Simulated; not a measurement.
# Sb2Na2Ti2O, PBE with spin-orbit coupling: a self-consistent calculation at fixed positions

Program: an electronic-structure code (development build), plane waves with its own PAW datasets. The cell is strained, with displaced atoms. It was generated, and needn't be a real material.

## Input

Lengths are in Å, energies in eV and positions fractional. Keys for the starting density, mixing and convergence are left out.

```yaml
crystal:
  lattice:
    - [0.091434, 4.156983, 0.073584]
    - [4.15968, 0.091434, -0.006255]
    - [2.138028, 1.977505, -8.254543]
  atoms:
    - { symbol: Sb, position: [0.119494, 0.137766, 0.738707] }
    - { symbol: Sb, position: [0.928446, 0.854239, 0.248059] }
    - { symbol: Na, position: [0.322528, 0.34784, 0.382938] }
    - { symbol: Na, position: [0.687233, 0.673721, 0.622893] }
    - { symbol: Ti, position: [0.495552, 0.977561, 0.003402], spin: 1, spin_axis: [0.24426, 0.22592, -0.94303] }
    - { symbol: Ti, position: [0.968001, 0.500175, 0.028325], spin: 1, spin_axis: [0.24426, 0.22592, -0.94303] }
    - { symbol: O, position: [0.516415, 0.447671, 0.998371] }
kpoints:
  mp_grid: { grid: [5, 5, 2], shift: [0.0, 0.5, 0.5] }
magnetization:
  noncollinear: true
  spin_orbit: true
scf:
  occupations: { method: fermi_dirac }
hamiltonian:
  pseudopotentials: { kind: paw_fr }
  xc: pbe
basis:
  ecutwfc: 420
```

## Result

- Free energy: -21517.9185 eV per cell, -3073.9884 eV per atom (its zero depends on the PAW datasets)
- Energy extrapolated to zero smearing: -21517.8533 eV per cell
- Valence electrons: 78
- k-points at the start of the run: 50
- Spin: spinor wavefunctions, with every site's spin moment under 0.01 μB

Electrons near each atom are the smooth valence density's integral over a sphere (radii in Å: Sb 1.40, Na 1.40, Ti 1.40, O 0.95). The spheres may overlap, only waves up to 11 Å⁻¹ are summed, and the values aren't ionic charges.

| Atom | Electrons |
|---|---|
| Sb 1 | 13.19 |
| Sb 2 | 13.34 |
| Na 3 | 8.35 |
| Na 4 | 8.33 |
| Ti 5 | 11.06 |
| Ti 6 | 11.04 |
| O 7 | 5.71 |

Long-wave Fourier components of the smooth valence density, as its integral over the cell times exp(-iG·r), in electrons:

| h k l | d, Å | Re | Im |
|---|---|---|---|
| 0 0 1 | 8.284 | 14.6 | -1.92 |
| 0 0 2 | 4.142 | 1.15 | -5.31 |
| 1 0 0 | 4.062 | 6.74 | -0.47 |
| 0 1 1 | 4.036 | 8.96 | 2.34 |
| 0 1 0 | 4.028 | 1.28 | 0.54 |
| 1 0 1 | 3.994 | 1.95 | -0.46 |
| 1 0 -1 | 3.377 | -3.72 | 5.18 |
| 0 1 2 | 3.328 | -5.57 | -0.69 |
| 0 1 -1 | 3.314 | -6.47 | -1.95 |
| 1 0 2 | 3.264 | -8.88 | -0.43 |
| 1 1 1 | 3.005 | 20.4 | -3.17 |
| 1 -1 0 | 2.875 | 19.3 | -4.90 |
| 1 1 0 | 2.845 | -15.5 | -1.02 |
| 1 1 2 | 2.804 | -22.9 | 2.85 |

This state isn't known to be the ground state.
